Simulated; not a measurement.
# Re2Li2Sb2, HSE06: a self-consistent calculation at fixed positions

Program: an electronic-structure code (development build), plane waves with its own PAW datasets. The cell is a known structure type with other elements put in, at an estimated volume. It was generated, and needn't be a real material.

## Input

Lengths are in Å, energies in eV and positions fractional. Keys for the starting density, mixing and convergence are left out.

```yaml
crystal:
  lattice:
    - [4.363341, 0.0, 0.0]
    - [-2.18167, 3.778765, 0.0]
    - [0.0, 0.0, 7.078612]
  atoms:
    - { symbol: Re, position: [0.3333, 0.6667, 0.0], spin: 2.0 }
    - { symbol: Re, position: [0.6666, 0.3333, 0.5], spin: -2.0 }
    - { symbol: Li, position: [0.0, 0.0, 0.159] }
    - { symbol: Li, position: [0.0, 0.0, 0.659] }
    - { symbol: Sb, position: [0.3333, 0.6667, 0.391] }
    - { symbol: Sb, position: [0.6666, 0.3333, 0.891] }
kpoints:
  mp_grid: { grid: [5, 5, 3], shift: [0, 0, 0] }
magnetization:
  spin_polarized: true
scf:
  occupations: { method: fermi_dirac, width: 0.1492 }
hamiltonian:
  pseudopotentials: { kind: paw }
  xc: hse06
basis:
  ecutwfc: 420
```

## Result

- Free energy: -35121.5833 eV per cell, -5853.5972 eV per atom (its zero depends on the PAW datasets)
- Energy extrapolated to zero smearing: -35121.4460 eV per cell
- Valence electrons: 66
- k-points at the start of the run: 38
- Spin: collinear
- Total spin moment of the cell: about -2.7 μB

Electrons near each atom are the smooth valence density's integral over a sphere (radii in Å: Re 1.40, Li 1.40, Sb 1.40). The spheres may overlap, only waves up to 11 Å⁻¹ are summed, and the values aren't ionic charges. The spin moments are the program's own, from other spheres that don't overlap.

| Atom | Electrons | Spin moment, μB |
|---|---|---|
| Re 1 | 13.62 | -1.10 |
| Re 2 | 13.62 | -1.10 |
| Li 3 | 2.81 | 0.01 |
| Li 4 | 2.81 | 0.01 |
| Sb 5 | 13.36 | 0.05 |
| Sb 6 | 13.36 | 0.05 |

Long-wave Fourier components of the smooth valence density, as its integral over the cell times exp(-iG·r), in electrons:

| h k l | d, Å | Re | Im |
|---|---|---|---|
| 0 1 0 | 3.779 | -16.4 | 0.00 |
| 1 0 0 | 3.779 | -16.4 | -0.01 |
| 1 -1 0 | 3.779 | -16.4 | -0.01 |
| 0 0 2 | 3.539 | 21.7 | 15.8 |
| 0 1 1 | 3.333 | 10.6 | 2.90 |
| 0 1 -1 | 3.333 | -10.6 | 2.90 |
| 1 0 1 | 3.333 | -10.6 | -2.91 |
| 1 0 -1 | 3.333 | 10.6 | -2.90 |
| 1 -1 1 | 3.333 | 10.6 | 2.91 |
| 1 -1 -1 | 3.333 | -10.6 | 2.90 |
| 0 1 2 | 2.583 | -9.77 | -10.7 |
| 0 1 -2 | 2.583 | -9.77 | 10.7 |
| 1 0 2 | 2.583 | -9.77 | -10.7 |
| 1 0 -2 | 2.583 | -9.78 | 10.7 |

This state isn't known to be the ground state.
